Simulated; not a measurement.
# Bi4FeS7Se, r2SCAN +U: a self-consistent calculation at fixed positions

Program: an electronic-structure code (development build), plane waves with its own PAW datasets. The cell is a crystal's, with a point defect. It was generated, and needn't be a real material.

## Input

Lengths are in Å, energies in eV and positions fractional. Keys for the starting density, mixing and convergence are left out.

```yaml
crystal:
  lattice:
    - [-0.10481, 4.086027, -0.064627]
    - [6.405217, -2.211558, -0.117814]
    - [3.192332, 0.108958, -12.040403]
  atoms:
    - { symbol: Bi, position: [0.1546, 0.244031, 0.079923] }
    - { symbol: Bi, position: [0.85163, 0.736048, 0.92655] }
    - { symbol: Bi, position: [0.331857, 0.655315, 0.342305] }
    - { symbol: Bi, position: [0.666841, 0.354317, 0.66784] }
    - { symbol: Fe, position: [0.0139, 0.017714, 0.499425] }
    - { symbol: S, position: [0.958042, 0.932938, 0.304521] }
    - { symbol: S, position: [0.03677, 0.05648, 0.698146] }
    - { symbol: S, position: [0.274035, 0.525357, 0.85522] }
    - { symbol: S, position: [0.696574, 0.499363, 0.15319] }
    - { symbol: S, position: [0.370093, 0.706963, 0.540833] }
    - { symbol: S, position: [0.637594, 0.275944, 0.468661] }
    - { symbol: S, position: [0.477491, 0.988872, 0.999899] }
    - { symbol: Se, position: [0.922174, 0.252843, 0.283312] }
kpoints:
  mp_grid: { grid: [5, 3, 2], shift: [0.0, 0.0, 0.5] }
magnetization:
  spin_polarized: false
scf:
  occupations: { method: fermi_dirac }
  lower_state_search: "off"
hamiltonian:
  pseudopotentials: { kind: paw }
  xc: r2scan
  hubbard:
    projectors: all-electron-ortho-atomic
    sites: [{ species: Fe, l: d, u_eff: 2.23 }]
basis:
  ecutwfc: 500
```

## Result

- Free energy: -65947.1201 eV per cell, -5072.8554 eV per atom (its zero depends on the PAW datasets)
- Energy extrapolated to zero smearing: -65947.1013 eV per cell
- Valence electrons: 134
- k-points at the start of the run: 15
- Spin: not polarised

Electrons near each atom are the smooth valence density's integral over a sphere (radii in Å: Bi 1.40, Fe 1.40, S 1.32, Se 1.40). The spheres may overlap, only waves up to 11 Å⁻¹ are summed, and the values aren't ionic charges.

| Atom | Electrons |
|---|---|
| Bi 1 | 12.68 |
| Bi 2 | 12.63 |
| Bi 3 | 12.72 |
| Bi 4 | 12.62 |
| Fe 5 | 15.09 |
| S 6 | 5.55 |
| S 7 | 5.26 |
| S 8 | 5.25 |
| S 9 | 5.33 |
| S 10 | 5.25 |
| S 11 | 5.31 |
| S 12 | 5.22 |
| Se 13 | 15.32 |

Eigenvalues of the Hubbard occupation matrices (for one spin):

- Fe 5 3d: 0.17 0.22 0.97 0.99 0.99

Long-wave Fourier components of the smooth valence density, as its integral over the cell times exp(-iG·r), in electrons:

| h k l | d, Å | Re | Im |
|---|---|---|---|
| 0 0 1 | 11.957 | -10.8 | -15.1 |
| 0 1 1 | 6.174 | -16.8 | 3.84 |
| 0 1 0 | 6.094 | 1.20 | -14.2 |
| 0 0 2 | 5.978 | 7.42 | 5.76 |
| 0 1 2 | 5.029 | -9.70 | 11.4 |
| 0 1 -1 | 4.903 | -1.39 | 5.52 |
| 0 0 3 | 3.986 | 13.8 | 8.96 |
| 1 -1 0 | 3.940 | 14.8 | 9.95 |
| 0 1 3 | 3.869 | -20.9 | -5.57 |
| 1 -1 -1 | 3.808 | -17.9 | -8.82 |
| 1 0 0 | 3.802 | 21.9 | 3.84 |
| 0 1 -2 | 3.772 | 40.5 | 11.7 |
| 1 0 1 | 3.754 | -9.67 | -11.1 |
| 1 -1 1 | 3.679 | 27.4 | 0.23 |

This state isn't known to be the ground state.
